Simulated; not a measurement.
# Hf2Si2S2, a composed functional: a self-consistent calculation at fixed positions

Program: an electronic-structure code (development build), plane waves with its own PAW datasets. The cell is a known structure type with other elements put in, at an estimated volume. It was generated, and needn't be a real material.

## Input

Lengths are in Å, energies in eV and positions fractional. Keys for the starting density, mixing and convergence are left out.

```yaml
crystal:
  lattice:
    - [3.490802, 0.0, 0.0]
    - [0.0, 3.490802, 0.0]
    - [0.0, 0.0, 8.000957]
  atoms:
    - { symbol: Hf, position: [0.0, 0.5, 0.259] }
    - { symbol: Hf, position: [0.5, 0.0, 0.741] }
    - { symbol: Si, position: [0.0, 0.0, 0.0] }
    - { symbol: Si, position: [0.5, 0.5, 0.0] }
    - { symbol: S, position: [0.0, 0.5, 0.615] }
    - { symbol: S, position: [0.5, 0.0, 0.385] }
kpoints:
  mp_grid: { grid: [5, 5, 3], shift: [0.5, 0.5, 0.0] }
magnetization:
  spin_polarized: false
scf:
  occupations: { method: fermi_dirac, width: 0.0166 }
  lower_state_search: "off"
hamiltonian:
  pseudopotentials: { kind: paw }
  xc: { exchange: { slater: 0.17, rpbe: 0.83 }, correlation: pbesol }
basis:
  ecutwfc: 420
```

## Result

- Free energy: -34452.1303 eV per cell, -5742.0217 eV per atom (its zero depends on the PAW datasets)
- Energy extrapolated to zero smearing: -34452.1286 eV per cell
- Valence electrons: 72
- k-points at the start of the run: 12
- Spin: not polarised

Electrons near each atom are the smooth valence density's integral over a sphere (radii in Å: Hf 1.40, Si 1.40, S 1.32). The spheres may overlap, only waves up to 11 Å⁻¹ are summed, and the values aren't ionic charges.

| Atom | Electrons |
|---|---|
| Hf 1 | 24.11 |
| Hf 2 | 24.11 |
| Si 3 | 3.83 |
| Si 4 | 3.83 |
| S 5 | 5.48 |
| S 6 | 5.48 |

Long-wave Fourier components of the smooth valence density, as its integral over the cell times exp(-iG·r), in electrons:

| h k l | d, Å | Re | Im |
|---|---|---|---|
| 0 0 1 | 8.001 | -3.99 | 0.00 |
| 0 0 2 | 4.000 | -35.5 | 0.00 |
| 0 1 1 | 3.200 | 0.00 | 32.3 |
| 0 1 -1 | 3.200 | 0.00 | -32.3 |
| 1 0 1 | 3.200 | 0.00 | -32.3 |
| 1 0 -1 | 3.200 | 0.00 | 32.3 |
| 0 0 3 | 2.667 | 9.00 | 0.00 |
| 0 1 2 | 2.630 | 0.00 | 0.59 |
| 0 1 -2 | 2.630 | 0.00 | -0.59 |
| 1 0 2 | 2.630 | 0.00 | -0.59 |
| 1 0 -2 | 2.630 | 0.00 | 0.59 |
| 1 1 0 | 2.468 | -32.4 | 0.00 |
| 1 -1 0 | 2.468 | -32.4 | 0.00 |
| 1 1 1 | 2.359 | 4.75 | 0.00 |

This state isn't known to be the ground state.
